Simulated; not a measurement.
# Ba2Cd4Se6, PBE: a self-consistent calculation at fixed positions

Program: an electronic-structure code (development build), plane waves with its own PAW datasets. The cell is a known structure type with other elements put in, then strained and with its atoms displaced. It was generated, and needn't be a real material.

## Input

Lengths are in Å, energies in eV and positions fractional. Keys for the starting density, mixing and convergence are left out.

```yaml
crystal:
  lattice:
    - [4.967057, 6.196787, -0.18748]
    - [5.08021, -6.285376, 0.015013]
    - [0.103792, 0.095407, -5.934892]
  atoms:
    - { symbol: Ba, position: [0.677449, 0.313342, 0.747982] }
    - { symbol: Ba, position: [0.303471, 0.668842, 0.236034] }
    - { symbol: Cd, position: [0.842671, 0.854494, 0.02789] }
    - { symbol: Cd, position: [0.12824, 0.142529, 0.52709] }
    - { symbol: Cd, position: [0.14444, 0.154087, 0.983279] }
    - { symbol: Cd, position: [0.850325, 0.849251, 0.505006] }
    - { symbol: Se, position: [0.581247, 0.83159, 0.749088] }
    - { symbol: Se, position: [0.401654, 0.17084, 0.224451] }
    - { symbol: Se, position: [0.837378, 0.586895, 0.239299] }
    - { symbol: Se, position: [0.146047, 0.412703, 0.749776] }
    - { symbol: Se, position: [0.108155, 0.879002, 0.743116] }
    - { symbol: Se, position: [0.886004, 0.12388, 0.249689] }
kpoints:
  mp_grid: { grid: [3, 3, 3], shift: [0.0, 0.0, 0.5] }
magnetization:
  spin_polarized: false
scf:
  occupations: { method: fermi_dirac }
  lower_state_search: "off"
hamiltonian:
  pseudopotentials: { kind: paw }
  xc: pbe
basis:
  ecutwfc: 420
```

## Result

- Free energy: -77740.5501 eV per cell, -6478.3792 eV per atom (its zero depends on the PAW datasets)
- Energy extrapolated to zero smearing: -77740.5500 eV per cell
- Valence electrons: 196
- k-points at the start of the run: 14
- Spin: not polarised

Electrons near each atom are the smooth valence density's integral over a sphere (radii in Å: Ba 1.40, Cd 1.40, Se 1.40). The spheres may overlap, only waves up to 11 Å⁻¹ are summed, and the values aren't ionic charges.

| Atom | Electrons |
|---|---|
| Ba 1 | 7.25 |
| Ba 2 | 7.25 |
| Cd 3 | 18.97 |
| Cd 4 | 19.00 |
| Cd 5 | 19.05 |
| Cd 6 | 19.00 |
| Se 7 | 15.03 |
| Se 8 | 15.02 |
| Se 9 | 15.06 |
| Se 10 | 15.09 |
| Se 11 | 15.24 |
| Se 12 | 15.23 |

Long-wave Fourier components of the smooth valence density, as its integral over the cell times exp(-iG·r), in electrons:

| h k l | d, Å | Re | Im |
|---|---|---|---|
| 0 1 0 | 7.895 | 47.8 | -0.76 |
| 1 0 0 | 7.752 | 53.9 | 2.06 |
| 1 -1 0 | 6.238 | 65.1 | 3.95 |
| 0 0 1 | 5.930 | 3.03 | 2.54 |
| 1 1 0 | 5.021 | -27.9 | -1.59 |
| 1 0 1 | 4.822 | 16.0 | 0.00 |
| 0 1 1 | 4.757 | -13.2 | -0.46 |
| 0 1 -1 | 4.726 | 11.2 | -5.08 |
| 1 0 -1 | 4.606 | -23.6 | -3.27 |
| 1 -1 1 | 4.370 | -18.5 | -1.34 |
| 1 -1 -1 | 4.229 | 18.0 | -1.15 |
| 0 2 0 | 3.947 | -24.9 | -0.39 |
| 1 1 1 | 3.900 | 1.37 | 0.50 |
| 2 0 0 | 3.876 | -15.9 | -1.98 |

This state isn't known to be the ground state.
